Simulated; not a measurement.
# F6MoNa, HSE06: a self-consistent calculation at fixed positions

Program: an electronic-structure code (development build), plane waves with its own PAW datasets. The cell is strained, with displaced atoms. It was generated, and needn't be a real material.

## Input

Lengths are in Å, energies in eV and positions fractional. Keys for the starting density, mixing and convergence are left out.

```yaml
crystal:
  lattice:
    - [0.060734, 4.123914, 4.071769]
    - [4.093285, 0.017328, 4.115175]
    - [4.057436, 4.131471, 0.053177]
  atoms:
    - { symbol: F, position: [0.788359, 0.207205, 0.217834] }
    - { symbol: F, position: [0.206383, 0.785615, 0.219191] }
    - { symbol: F, position: [0.212123, 0.785317, 0.790347] }
    - { symbol: F, position: [0.792704, 0.21013, 0.779308] }
    - { symbol: F, position: [0.206542, 0.211681, 0.788606] }
    - { symbol: F, position: [0.792092, 0.782343, 0.218433] }
    - { symbol: Mo, position: [0.007534, 0.994773, 0.997764] }
    - { symbol: Na, position: [0.504438, 0.495795, 0.507722] }
kpoints:
  mp_grid: { grid: [2, 2, 2], shift: [0, 0, 0] }
magnetization:
  spin_polarized: false
scf:
  occupations: { method: fermi_dirac }
hamiltonian:
  pseudopotentials: { kind: paw }
  xc: hse06
basis:
  ecutwfc: 420
```

## Result

The hybrid ran on the mesh above. Its free energy and density were then corrected to a 4×4×4 mesh, by adding the change that a PBE run showed between the two meshes.

- Free energy: -11294.4075 eV per cell, -1411.8009 eV per atom (its zero depends on the PAW datasets)
- Valence electrons: 65
- k-points at the start of the run: 8
- Spin: not polarised

Electrons near each atom are the smooth valence density's integral over a sphere (radii in Å: F 0.96, Mo 1.40, Na 1.40). The spheres may overlap, only waves up to 11 Å⁻¹ are summed, and the values aren't ionic charges.

| Atom | Electrons |
|---|---|
| F 1 | 6.89 |
| F 2 | 6.90 |
| F 3 | 6.95 |
| F 4 | 6.87 |
| F 5 | 6.94 |
| F 6 | 6.90 |
| Mo 7 | 16.35 |
| Na 8 | 8.28 |

Long-wave Fourier components of the smooth valence density, as the integral over the cell of the density times exp(-iG·r), in electrons:

| h k l | d, Å | Re | Im |
|---|---|---|---|
| 1 1 1 | 4.758 | 11.9 | 0.44 |
| 0 1 0 | 4.731 | 11.6 | 0.27 |
| 0 0 1 | 4.675 | 10.7 | 0.35 |
| 1 0 0 | 4.663 | 12.4 | -0.16 |
| 1 0 1 | 4.119 | 30.4 | -1.52 |
| 1 1 0 | 4.066 | 30.7 | 0.08 |
| 0 1 1 | 4.044 | 30.5 | 0.48 |
| 1 2 1 | 2.902 | 5.62 | 0.07 |
| 2 1 1 | 2.897 | 5.73 | -1.19 |
| 1 1 2 | 2.894 | 4.97 | -0.75 |
| 0 1 -1 | 2.890 | 4.98 | 0.68 |
| 1 -1 0 | 2.877 | 5.46 | -0.75 |
| 1 0 -1 | 2.834 | 5.18 | -0.80 |
| 2 1 2 | 2.488 | -0.98 | 0.26 |

This state isn't known to be the ground state.
